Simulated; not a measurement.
# Al2K2O4, a composed functional: a self-consistent calculation at fixed positions

Program: an electronic-structure code (development build), plane waves with its own PAW datasets. The cell matches entry 2105208 of the Crystallography Open Database, at 1.043 times its volume per atom.

## Input

Lengths are in Å, energies in eV and positions fractional. Keys for the starting density, mixing and convergence are left out.

```yaml
crystal:
  lattice:
    - [0.0, 3.971282, 3.971282]
    - [3.971282, 0.0, 3.971282]
    - [3.971282, 3.971282, 0.0]
  atoms:
    - { symbol: Al, position: [0.125, 0.125, 0.125] }
    - { symbol: Al, position: [0.875, 0.875, 0.875] }
    - { symbol: K, position: [0.375, 0.375, 0.375] }
    - { symbol: K, position: [0.625, 0.625, 0.625] }
    - { symbol: O, position: [0.0, 0.0, 0.0] }
    - { symbol: O, position: [0.5, 0.0, 0.0] }
    - { symbol: O, position: [0.0, 0.0, 0.5] }
    - { symbol: O, position: [0.0, 0.5, 0.0] }
kpoints:
  mp_grid: { grid: [4, 4, 4], shift: [0.0, 0.0, 0.0] }
magnetization:
  spin_polarized: false
scf:
  occupations: { method: fermi_dirac }
  lower_state_search: "off"
hamiltonian:
  pseudopotentials: { kind: paw }
  xc: { exchange: pbe, correlation: none }
basis:
  ecutwfc: 420
```

## Result

- Free energy: -6331.9269 eV per cell, -791.4909 eV per atom (its zero depends on the PAW datasets)
- Energy extrapolated to zero smearing: -6331.9269 eV per cell
- Valence electrons: 48
- k-points at the start of the run: 8
- Spin: not polarised

Electrons near each atom are the smooth valence density's integral over a sphere (radii in Å: Al 1.40, K 1.40, O 0.95). The spheres may overlap, only waves up to 11 Å⁻¹ are summed, and the values aren't ionic charges.

| Atom | Electrons |
|---|---|
| Al 1 | 4.99 |
| Al 2 | 4.99 |
| K 3 | 7.81 |
| K 4 | 7.81 |
| O 5 | 5.85 |
| O 6 | 5.85 |
| O 7 | 5.85 |
| O 8 | 5.85 |

Long-wave Fourier components of the smooth valence density, as its integral over the cell times exp(-iG·r), in electrons:

| h k l | d, Å | Re | Im |
|---|---|---|---|
| 0 0 1 | 4.586 | 3.57 | 0.00 |
| 0 1 0 | 4.586 | 3.57 | 0.00 |
| 1 0 0 | 4.586 | 3.57 | 0.00 |
| 1 1 1 | 4.586 | -3.57 | 0.00 |
| 0 1 -1 | 2.808 | 10.0 | 0.00 |
| 1 0 -1 | 2.808 | 10.0 | 0.00 |
| 1 1 2 | 2.808 | -10.0 | 0.00 |
| 1 -1 0 | 2.808 | 10.0 | 0.00 |
| 1 2 1 | 2.808 | -10.0 | 0.00 |
| 2 1 1 | 2.808 | -10.0 | 0.00 |
| 0 1 2 | 2.395 | 13.1 | 0.00 |
| 0 2 1 | 2.395 | 13.1 | 0.00 |
| 1 0 2 | 2.395 | 13.1 | 0.00 |
| 1 -1 1 | 2.395 | -13.1 | 0.00 |

This state isn't known to be the ground state.
